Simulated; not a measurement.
# B2I, HSE06 with spin-orbit coupling: a self-consistent calculation at fixed positions

Program: an electronic-structure code (development build), plane waves with its own PAW datasets. The cell is a known structure type with other elements put in, then strained and with its atoms displaced. It was generated, and needn't be a real material.

## Input

Lengths are in Å, energies in eV and positions fractional. Keys for the starting density, mixing and convergence are left out.

```yaml
crystal:
  lattice:
    - [3.591476, -0.049033, -0.065757]
    - [-1.838202, 3.346385, -0.01876]
    - [-0.073715, -0.066842, 4.198953]
  atoms:
    - { symbol: B, position: [0.302151, 0.615729, 0.545668] }
    - { symbol: B, position: [0.728514, 0.383108, 0.510652] }
    - { symbol: I, position: [0.047253, 0.999074, 0.003312] }
kpoints:
  mp_grid: { grid: [4, 3, 3], shift: [0, 0, 0] }
magnetization:
  noncollinear: true
  spin_orbit: true
scf:
  occupations: { method: fermi_dirac }
hamiltonian:
  pseudopotentials: { kind: paw_fr }
  xc: hse06
basis:
  ecutwfc: 420
```

## Result

The hybrid ran on the mesh above. Its free energy and density were then corrected to a 6×5×4 mesh, by adding the change that a PBE run showed between the two meshes.

- Free energy: -7822.2278 eV per cell, -2607.4093 eV per atom (its zero depends on the PAW datasets)
- Valence electrons: 23
- k-points at the start of the run: 19
- Spin: spinor wavefunctions, with every site's spin moment under 0.01 μB

Electrons near each atom are the smooth valence density's integral over a sphere (radii in Å: B 1.15, I 1.40). The spheres may overlap, only waves up to 11 Å⁻¹ are summed, and the values aren't ionic charges.

| Atom | Electrons |
|---|---|
| B 1 | 2.38 |
| B 2 | 2.37 |
| I 3 | 15.02 |

Long-wave Fourier components of the smooth valence density, as its integral over the cell times exp(-iG·r), in electrons:

| h k l | d, Å | Re | Im |
|---|---|---|---|
| 0 0 1 | 4.195 | 8.89 | 0.39 |
| 0 1 0 | 3.320 | 8.75 | 0.06 |
| 1 -1 0 | 3.194 | 8.84 | -3.02 |
| 1 0 0 | 3.122 | 9.37 | -2.99 |
| 0 1 -1 | 2.645 | 10.6 | 0.52 |
| 0 1 1 | 2.563 | 9.97 | -0.35 |
| 1 0 -1 | 2.563 | 8.51 | -2.36 |
| 1 -1 -1 | 2.562 | 9.33 | -2.35 |
| 1 -1 1 | 2.521 | 8.73 | -2.90 |
| 1 0 1 | 2.450 | 8.29 | -2.70 |
| 0 0 2 | 2.098 | 8.06 | -0.68 |
| 1 -2 0 | 1.907 | 6.27 | -1.89 |
| 1 1 0 | 1.861 | 5.82 | -1.70 |
| 0 1 -2 | 1.800 | 5.05 | 0.06 |

This state isn't known to be the ground state.
